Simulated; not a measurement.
# Zn4Te4N8H16, r2SCAN: a self-consistent calculation at fixed positions

Program: an electronic-structure code (development build), plane waves with its own PAW datasets. The cell is a slab in vacuum. It was generated, and needn't be a real material.

## Input

Lengths are in Å, energies in eV and positions fractional. Keys for the starting density, mixing and convergence are left out.

```yaml
crystal:
  lattice:
    - [6.965706, 0.0, 0.0]
    - [-0.037734, 7.486439, 0.0]
    - [0.0, 0.0, 24.50734472]
  atoms:
    - { symbol: Zn, position: [0.948085, 0.517089, 0.37482214] }
    - { symbol: Zn, position: [0.927804, 0.389853, 0.54598447] }
    - { symbol: Zn, position: [0.437068, 0.356769, 0.45496033] }
    - { symbol: Zn, position: [0.416442, 0.227461, 0.62572285] }
    - { symbol: Te, position: [0.323692, 0.589864, 0.37861434] }
    - { symbol: Te, position: [0.297708, 0.465398, 0.54843367] }
    - { symbol: Te, position: [0.81079, 0.280017, 0.45120057] }
    - { symbol: Te, position: [0.786782, 0.154385, 0.62177007] }
    - { symbol: "N", position: [0.828281, 0.776852, 0.38667641] }
    - { symbol: "N", position: [0.808551, 0.64894, 0.55632462] }
    - { symbol: "N", position: [0.317077, 0.098382, 0.44447015] }
    - { symbol: "N", position: [0.299863, 0.970426, 0.61452629] }
    - { symbol: H, position: [0.684125, 0.76527, 0.38233598] }
    - { symbol: H, position: [0.662056, 0.638385, 0.55292819] }
    - { symbol: H, position: [0.17528, 0.107311, 0.44752516] }
    - { symbol: H, position: [0.152058, 0.979312, 0.61694953] }
    - { symbol: H, position: [0.85782, 0.810743, 0.42439242] }
    - { symbol: H, position: [0.833378, 0.681632, 0.59532605] }
    - { symbol: H, position: [0.354454, 0.067115, 0.40539817] }
    - { symbol: H, position: [0.333968, 0.936314, 0.57482011] }
    - { symbol: "N", position: [0.901495, 0.919507, 0.34743412] }
    - { symbol: "N", position: [0.878188, 0.79352, 0.51830369] }
    - { symbol: "N", position: [0.386884, 0.953505, 0.48269302] }
    - { symbol: "N", position: [0.363944, 0.82847, 0.65305815] }
    - { symbol: H, position: [0.036227, 0.906719, 0.3468348] }
    - { symbol: H, position: [0.014653, 0.779288, 0.5171237] }
    - { symbol: H, position: [0.519155, 0.968371, 0.48375218] }
    - { symbol: H, position: [0.497452, 0.83997, 0.6531652] }
    - { symbol: H, position: [0.874022, 0.02603, 0.37319367] }
    - { symbol: H, position: [0.855797, 0.900946, 0.54343553] }
    - { symbol: H, position: [0.364787, 0.848092, 0.45631145] }
    - { symbol: H, position: [0.342381, 0.718192, 0.62785089] }
kpoints:
  mp_grid: { grid: [3, 3, 1], shift: [0.5, 0.0, 0.0] }
magnetization:
  spin_polarized: false
scf:
  occupations: { method: fermi_dirac, width: 0.0453 }
  lower_state_search: "off"
hamiltonian:
  pseudopotentials: { kind: paw }
  xc: r2scan
efield:
  axis: 3
  dipole_correction: true
  amplitude: 0.035
basis:
  ecutwfc: 500
```

## Result

- Free energy: -44618.5923 eV per cell, -1394.3310 eV per atom (its zero depends on the PAW datasets)
- Energy extrapolated to zero smearing: -44618.5923 eV per cell
- Valence electrons: 168
- k-points at the start of the run: 5
- Spin: not polarised

Electrons near each atom are the smooth valence density's integral over a sphere (radii in Å: Zn 1.40, Te 1.40, N 1.02, H 0.66). The spheres may overlap, only waves up to 11 Å⁻¹ are summed, and the values aren't ionic charges.

| Atom | Electrons |
|---|---|
| Zn 1 | 11.03 |
| Zn 2 | 11.26 |
| Zn 3 | 11.26 |
| Zn 4 | 11.08 |
| Te 5 | 14.14 |
| Te 6 | 14.21 |
| Te 7 | 14.20 |
| Te 8 | 14.13 |
| N 9 | 5.45 |
| N 10 | 5.44 |
| N 11 | 5.45 |
| N 12 | 5.43 |
| H 13 | 0.97 |
| H 14 | 0.94 |
| H 15 | 1.01 |
| H 16 | 0.93 |
| H 17 | 1.03 |
| H 18 | 1.00 |
| H 19 | 0.96 |
| H 20 | 0.93 |
| N 21 | 5.41 |
| N 22 | 5.44 |
| N 23 | 5.45 |
| N 24 | 5.46 |
| H 25 | 1.12 |
| H 26 | 1.09 |
| H 27 | 1.16 |
| H 28 | 1.15 |
| H 29 | 0.95 |
| H 30 | 0.96 |
| H 31 | 0.95 |
| H 32 | 0.94 |

Long-wave Fourier components of the smooth valence density, as its integral over the cell times exp(-iG·r), in electrons:

| h k l | d, Å | Re | Im |
|---|---|---|---|
| 0 0 1 | 24.507 | -138 | 0.18 |
| 0 0 2 | 12.254 | 67.2 | -0.16 |
| 0 0 3 | 8.169 | 3.80 | -0.06 |
| 0 1 0 | 7.486 | -20.6 | -21.5 |
| 0 1 1 | 7.160 | 36.1 | 37.5 |
| 0 1 -1 | 7.160 | 5.02 | 5.09 |
| 1 0 0 | 6.966 | -0.11 | -1.71 |
| 1 0 1 | 6.700 | 1.35 | -10.8 |
| 1 0 -1 | 6.700 | -1.18 | 12.7 |
| 0 1 2 | 6.388 | -38.3 | -39.5 |
| 0 1 -2 | 6.388 | 0.32 | 0.76 |
| 0 0 4 | 6.127 | -40.1 | 0.26 |
| 1 0 2 | 6.056 | -1.08 | 12.8 |
| 1 0 -2 | 6.056 | 1.07 | -11.4 |

This state isn't known to be the ground state.
